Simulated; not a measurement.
# Mg2Sb2Lu, PBE: a self-consistent calculation at fixed positions

Program: an electronic-structure code (development build), plane waves with its own PAW datasets. The cell is a known structure type with other elements put in, then strained and with its atoms displaced. It was generated, and needn't be a real material.

## Input

Lengths are in Å, energies in eV and positions fractional. Keys for the starting density, mixing and convergence are left out.

```yaml
crystal:
  lattice:
    - [2.315386, 3.994935, 0.030359]
    - [-2.296121, 3.983812, 0.025809]
    - [0.007725, 0.055067, 7.572485]
  atoms:
    - { symbol: Mg, position: [0.362197, 0.294123, 0.633054] }
    - { symbol: Mg, position: [0.626628, 0.689971, 0.368826] }
    - { symbol: Sb, position: [0.309942, 0.398178, 0.266948] }
    - { symbol: Sb, position: [0.633976, 0.671118, 0.737549] }
    - { symbol: Lu, position: [0.978061, 0.010032, 0.001155] }
kpoints:
  mp_grid: { grid: [5, 5, 3], shift: [0.5, 0.0, 0.5] }
magnetization:
  spin_polarized: false
scf:
  occupations: { method: fermi_dirac, width: 0.1274 }
  lower_state_search: "off"
hamiltonian:
  pseudopotentials: { kind: paw }
  xc: pbe
basis:
  ecutwfc: 420
```

## Result

- Free energy: -31550.7774 eV per cell, -6310.1555 eV per atom (its zero depends on the PAW datasets)
- Energy extrapolated to zero smearing: -31550.7137 eV per cell
- Valence electrons: 75
- k-points at the start of the run: 38
- Spin: not polarised

Electrons near each atom are the smooth valence density's integral over a sphere (radii in Å: Mg 1.40, Sb 1.40, Lu 1.40). The spheres may overlap, only waves up to 11 Å⁻¹ are summed, and the values aren't ionic charges.

| Atom | Electrons |
|---|---|
| Mg 1 | 9.02 |
| Mg 2 | 9.03 |
| Sb 3 | 13.30 |
| Sb 4 | 13.29 |
| Lu 5 | 22.65 |

Long-wave Fourier components of the smooth valence density, as its integral over the cell times exp(-iG·r), in electrons:

| h k l | d, Å | Re | Im |
|---|---|---|---|
| 0 0 1 | 7.572 | 8.14 | -0.06 |
| 1 0 0 | 4.001 | -2.55 | 0.30 |
| 1 1 0 | 3.989 | 5.44 | 1.10 |
| 0 1 0 | 3.984 | 0.56 | 1.62 |
| 0 0 2 | 3.786 | -3.04 | 0.33 |
| 1 0 1 | 3.550 | 17.6 | 0.25 |
| 1 1 1 | 3.550 | 33.5 | -0.23 |
| 0 1 1 | 3.534 | 18.8 | 2.55 |
| 1 0 -1 | 3.525 | 34.8 | 6.05 |
| 0 1 -1 | 3.518 | 27.3 | -4.78 |
| 1 1 -1 | 3.509 | 14.5 | 3.38 |
| 1 1 2 | 2.766 | 30.6 | 1.78 |
| 1 0 2 | 2.762 | 18.0 | 3.44 |
| 0 1 2 | 2.752 | 16.3 | -4.89 |

This state isn't known to be the ground state.
